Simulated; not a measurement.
# P10Se6, r2SCAN: a self-consistent calculation at fixed positions

Program: an electronic-structure code (development build), plane waves with its own PAW datasets. The system is an isolated atom, molecule or cluster in a periodic box.

## Input

Lengths are in Å, energies in eV and positions fractional. Keys for the starting density, mixing and convergence are left out.

```yaml
crystal:
  lattice:
    - [16.018259, 0.0, 0.0]
    - [0.0, 12.862043, 0.0]
    - [0.0, 0.0, 15.433742]
  atoms:
    - { symbol: P, position: [0.532811923, 0.598815087, 0.578928069] }
    - { symbol: P, position: [0.486575004, 0.483546186, 0.485119807] }
    - { symbol: Se, position: [0.622694963, 0.616376508, 0.400409226] }
    - { symbol: P, position: [0.567830898, 0.384530841, 0.76085011] }
    - { symbol: Se, position: [0.639256669, 0.411535357, 0.584378405] }
    - { symbol: P, position: [0.769576844, 0.552682928, 0.501147994] }
    - { symbol: P, position: [0.473736289, 0.713033331, 0.291834109] }
    - { symbol: P, position: [0.253554919, 0.568679977, 0.546071795] }
    - { symbol: P, position: [0.230423156, 0.607170333, 0.423297925] }
    - { symbol: Se, position: [0.398292011, 0.692761369, 0.479374171] }
    - { symbol: Se, position: [0.327043994, 0.405479232, 0.429360473] }
    - { symbol: P, position: [0.364136847, 0.286966669, 0.587031693] }
    - { symbol: P, position: [0.471809977, 0.331766386, 0.532668295] }
    - { symbol: Se, position: [0.407508693, 0.477272436, 0.655184563] }
    - { symbol: P, position: [0.399287581, 0.420288766, 0.23914989] }
    - { symbol: Se, position: [0.55311204, 0.337339607, 0.360495989] }
kpoints:
  mp_grid: { grid: [1, 1, 1], shift: [0.0, 0.0, 0.0] }
magnetization:
  spin_polarized: false
scf:
  occupations: { method: fermi_dirac }
  lower_state_search: "off"
hamiltonian:
  pseudopotentials: { kind: paw }
  xc: r2scan
basis:
  ecutwfc: 500
```

## Result

- Free energy: -40433.7797 eV per cell, -2527.1112 eV per atom (its zero depends on the PAW datasets)
- Energy extrapolated to zero smearing: -40433.3854 eV per cell
- Valence electrons: 146
- k-points at the start of the run: 1
- Spin: not polarised

Electrons near each atom are the smooth valence density's integral over a sphere (radii in Å: P 1.39, Se 1.40). The spheres may overlap, only waves up to 11 Å⁻¹ are summed, and the values aren't ionic charges.

| Atom | Electrons |
|---|---|
| P 1 | 4.08 |
| P 2 | 4.55 |
| Se 3 | 14.56 |
| P 4 | 3.69 |
| Se 5 | 14.59 |
| P 6 | 3.70 |
| P 7 | 3.66 |
| P 8 | 4.36 |
| P 9 | 4.34 |
| Se 10 | 14.62 |
| Se 11 | 14.62 |
| P 12 | 4.37 |
| P 13 | 4.81 |
| Se 14 | 14.69 |
| P 15 | 3.64 |
| Se 16 | 14.57 |

Long-wave Fourier components of the smooth valence density, as its integral over the cell times exp(-iG·r), in electrons:

| h k l | d, Å | Re | Im |
|---|---|---|---|
| 1 0 0 | 16.018 | -98.7 | -13.9 |
| 0 0 1 | 15.434 | -107 | -9.36 |
| 0 1 0 | 12.862 | -99.8 | -8.25 |
| 1 0 1 | 11.114 | 67.7 | 17.5 |
| 1 0 -1 | 11.114 | 68.8 | 5.11 |
| 1 1 0 | 10.029 | 66.9 | 17.2 |
| 1 -1 0 | 10.029 | 62.0 | -2.33 |
| 0 1 1 | 9.881 | 80.2 | -0.13 |
| 0 1 -1 | 9.881 | 65.1 | 0.71 |
| 1 1 1 | 8.409 | -49.7 | -1.38 |
| 1 1 -1 | 8.409 | -42.4 | -13.8 |
| 1 -1 1 | 8.409 | -36.2 | -3.69 |
| 1 -1 -1 | 8.409 | -46.9 | 0.27 |
| 2 0 0 | 8.009 | 18.5 | 8.52 |

This state isn't known to be the ground state.
